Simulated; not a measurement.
# GdSbSr2O6, r2SCAN: a self-consistent calculation at fixed positions

Program: an electronic-structure code (development build), plane waves with its own PAW datasets. The cell is a known structure type with other elements put in, at an estimated volume. It was generated, and needn't be a real material.

## Input

Lengths are in Å, energies in eV and positions fractional. Keys for the starting density, mixing and convergence are left out.

```yaml
crystal:
  lattice:
    - [0.0, 4.28534238, 4.28534238]
    - [4.28534238, 0.0, 4.28534238]
    - [4.28534238, 4.28534238, 0.0]
  atoms:
    - { symbol: Gd, position: [0.0, 0.0, 0.0], spin: -0.88 }
    - { symbol: Sb, position: [0.5, 0.5, 0.5] }
    - { symbol: Sr, position: [0.25, 0.25, 0.25] }
    - { symbol: Sr, position: [0.75, 0.75, 0.75] }
    - { symbol: O, position: [0.731020047, 0.268979953, 0.268979953] }
    - { symbol: O, position: [0.268979953, 0.731020047, 0.731020047] }
    - { symbol: O, position: [0.268979953, 0.731020047, 0.268979953] }
    - { symbol: O, position: [0.731020047, 0.268979953, 0.731020047] }
    - { symbol: O, position: [0.268979953, 0.268979953, 0.731020047] }
    - { symbol: O, position: [0.731020047, 0.731020047, 0.268979953] }
kpoints:
  mp_grid: { grid: [4, 4, 4], shift: [0.0, 0.0, 0.0] }
magnetization:
  spin_polarized: true
scf:
  occupations: { method: fermi_dirac, width: 0.0306 }
  lower_state_search: "off"
hamiltonian:
  pseudopotentials: { kind: paw }
  xc: r2scan
basis:
  ecutwfc: 500
```

## Result

- Free energy: -26379.4727 eV per cell, -2637.9473 eV per atom (its zero depends on the PAW datasets)
- Valence electrons: 89
- Spin: collinear
- Total spin moment of the cell: about -7.0 μB

Electrons near each atom are the smooth valence density's integral over a sphere (radii in Å: Gd 1.40, Sb 1.40, Sr 1.40, O 0.95). The spheres may overlap, only waves up to 11 Å⁻¹ are summed, and the values aren't ionic charges. The spin moments are the program's own, from other spheres that don't overlap.

| Atom | Electrons | Spin moment, μB |
|---|---|---|
| Gd 1 | 15.79 | -6.86 |
| Sb 2 | 13.98 | 0.00 |
| Sr 3 | 7.89 | 0.00 |
| Sr 4 | 7.89 | 0.00 |
| O 5 | 5.73 | 0.00 |
| O 6 | 5.73 | 0.00 |
| O 7 | 5.73 | 0.00 |
| O 8 | 5.73 | 0.00 |
| O 9 | 5.73 | 0.00 |
| O 10 | 5.73 | 0.00 |

Long-wave Fourier components of the smooth valence density, as the integral over the cell of the density times exp(-iG·r), in electrons:

| h k l | d, Å | Re | Im |
|---|---|---|---|
| 0 0 1 | 4.948 | -1.52 | 0.00 |
| 0 1 0 | 4.948 | -1.52 | 0.00 |
| 1 0 0 | 4.948 | -1.52 | 0.00 |
| 1 1 1 | 4.948 | -1.52 | 0.00 |
| 0 1 1 | 4.285 | 22.4 | 0.00 |
| 1 0 1 | 4.285 | 22.4 | 0.00 |
| 1 1 0 | 4.285 | 22.4 | 0.00 |
| 0 1 -1 | 3.030 | 19.8 | 0.00 |
| 1 0 -1 | 3.030 | 19.8 | 0.00 |
| 1 1 2 | 3.030 | 19.8 | 0.00 |
| 1 2 1 | 3.030 | 19.8 | 0.00 |
| 1 -1 0 | 3.030 | 19.8 | 0.00 |
| 2 1 1 | 3.030 | 19.8 | 0.00 |
| 0 1 2 | 2.584 | 2.31 | 0.00 |

This state isn't known to be the ground state.
